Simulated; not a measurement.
# HSnGaSr, HSE06: a self-consistent calculation at fixed positions

Program: an electronic-structure code (development build), plane waves with its own PAW datasets. The cell is a known structure type with other elements put in, at an estimated volume. It was generated, and needn't be a real material.

## Input

Lengths are in Å, energies in eV and positions fractional. Keys for the starting density, mixing and convergence are left out.

```yaml
crystal:
  lattice:
    - [2.272511, 3.936099, 0.0]
    - [-2.272511, 3.936099, 0.0]
    - [0.0, 0.0, 5.148958]
  atoms:
    - { symbol: H, position: [0.6667, 0.6666, 0.964] }
    - { symbol: Sn, position: [0.3333, 0.3334, 0.4465] }
    - { symbol: Ga, position: [0.6667, 0.6666, 0.6164] }
    - { symbol: Sr, position: [0.0, 0.0, 0.0] }
kpoints:
  mp_grid: { grid: [3, 3, 2], shift: [0, 0, 0] }
magnetization:
  spin_polarized: false
scf:
  occupations: { method: fermi_dirac, width: 0.0254 }
hamiltonian:
  pseudopotentials: { kind: paw }
  xc: hse06
basis:
  ecutwfc: 420
```

## Result

The hybrid ran on the mesh above. Its free energy and density were then corrected to a 5×5×4 mesh, by adding the change that a PBE run showed between the two meshes.

- Free energy: -13376.4138 eV per cell, -3344.1034 eV per atom (its zero depends on the PAW datasets)
- Valence electrons: 38
- k-points at the start of the run: 8
- Spin: not polarised

Electrons near each atom are the smooth valence density's integral over a sphere (radii in Å: H 0.66, Sn 1.40, Ga 1.40, Sr 1.40). The spheres may overlap, only waves up to 11 Å⁻¹ are summed, and the values aren't ionic charges.

| Atom | Electrons |
|---|---|
| H 1 | 0.65 |
| Sn 2 | 12.30 |
| Ga 3 | 11.99 |
| Sr 4 | 7.99 |

Long-wave Fourier components of the smooth valence density, as its integral over the cell times exp(-iG·r), in electrons:

| h k l | d, Å | Re | Im |
|---|---|---|---|
| 0 0 1 | 5.149 | -11.0 | 3.96 |
| 0 1 0 | 3.936 | -4.64 | 0.96 |
| 1 1 0 | 3.936 | -4.63 | -0.96 |
| 1 0 0 | 3.936 | -4.63 | 0.96 |
| 0 1 1 | 3.127 | 3.94 | -0.23 |
| 0 1 -1 | 3.127 | 19.8 | 3.29 |
| 1 1 1 | 3.127 | 19.8 | -3.29 |
| 1 1 -1 | 3.127 | 3.93 | 0.22 |
| 1 0 1 | 3.127 | 3.93 | -0.22 |
| 1 0 -1 | 3.127 | 19.8 | 3.29 |
| 0 0 2 | 2.575 | 10.7 | -3.66 |
| 1 -1 0 | 2.272 | 17.3 | 0.00 |
| 1 2 0 | 2.272 | 17.3 | 0.00 |
| 2 1 0 | 2.272 | 17.3 | 0.00 |

This state isn't known to be the ground state.
